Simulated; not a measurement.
# Yb2S4K2, r2SCAN: a self-consistent calculation at fixed positions

Program: an electronic-structure code (development build), plane waves with its own PAW datasets. The cell is a known structure type with other elements put in, at an estimated volume. It was generated, and needn't be a real material.

## Input

Lengths are in Å, energies in eV and positions fractional. Keys for the starting density, mixing and convergence are left out.

```yaml
crystal:
  lattice:
    - [1.96802956, 3.40871951, 0.0]
    - [-1.96802956, 3.40871951, 0.0]
    - [0.0, -4.54496002, 14.9361755]
  atoms:
    - { symbol: Yb, position: [0.5, 0.5, 0.25], spin: 1.0 }
    - { symbol: Yb, position: [0.5, 0.5, 0.75], spin: -1.0 }
    - { symbol: S, position: [0.2308, 0.2308, 0.3462] }
    - { symbol: S, position: [0.2308, 0.2308, 0.8462] }
    - { symbol: S, position: [0.7692, 0.7692, 0.1538] }
    - { symbol: S, position: [0.7692, 0.7692, 0.6538] }
    - { symbol: K, position: [0.0, 0.0, 0.0] }
    - { symbol: K, position: [0.0, 0.0, 0.5] }
kpoints:
  mp_grid: { grid: [5, 5, 2], shift: [0.5, 0.5, 0.0] }
magnetization:
  spin_polarized: true
scf:
  occupations: { method: gaussian, width: 0.1713 }
hamiltonian:
  pseudopotentials: { kind: paw }
  xc: r2scan
basis:
  ecutwfc: 500
```

## Result

- Free energy: -34335.3184 eV per cell, -4291.9148 eV per atom (its zero depends on the PAW datasets)
- Energy extrapolated to zero smearing: -34335.2905 eV per cell
- Valence electrons: 90
- k-points at the start of the run: 18
- Spin: collinear
- Total spin moment of the cell: about 0.0 μB

Electrons near each atom are the smooth valence density's integral over a sphere (radii in Å: Yb 1.40, S 1.32, K 1.40). The spheres may overlap, only waves up to 11 Å⁻¹ are summed, and the values aren't ionic charges. The spin moments are the program's own, from other spheres that don't overlap.

| Atom | Electrons | Spin moment, μB |
|---|---|---|
| Yb 1 | 21.96 | 0.77 |
| Yb 2 | 21.96 | -0.77 |
| S 3 | 5.43 | 0.07 |
| S 4 | 5.43 | -0.07 |
| S 5 | 5.43 | 0.07 |
| S 6 | 5.43 | -0.07 |
| K 7 | 7.84 | 0.00 |
| K 8 | 7.84 | 0.00 |

Long-wave Fourier components of the smooth valence density, as its integral over the cell times exp(-iG·r), in electrons:

| h k l | d, Å | Re | Im |
|---|---|---|---|
| 0 0 2 | 7.468 | -36.1 | 0.00 |
| 0 0 4 | 3.734 | 37.2 | 0.00 |
| 1 0 0 | 3.370 | -22.0 | 0.00 |
| 0 1 0 | 3.370 | -22.0 | 0.00 |
| 1 1 -2 | 3.370 | -22.0 | 0.00 |
| 1 0 -2 | 3.261 | 33.0 | 0.00 |
| 0 1 -2 | 3.261 | 33.0 | 0.00 |
| 1 1 0 | 3.261 | 33.0 | 0.00 |
| 1 0 2 | 2.912 | 50.9 | 0.00 |
| 0 1 2 | 2.912 | 50.9 | 0.00 |
| 1 1 -4 | 2.912 | 50.9 | 0.00 |
| 1 0 -4 | 2.713 | -16.5 | 0.00 |
| 0 1 -4 | 2.713 | -16.5 | 0.00 |
| 1 1 2 | 2.713 | -16.5 | 0.00 |

This state isn't known to be the ground state.
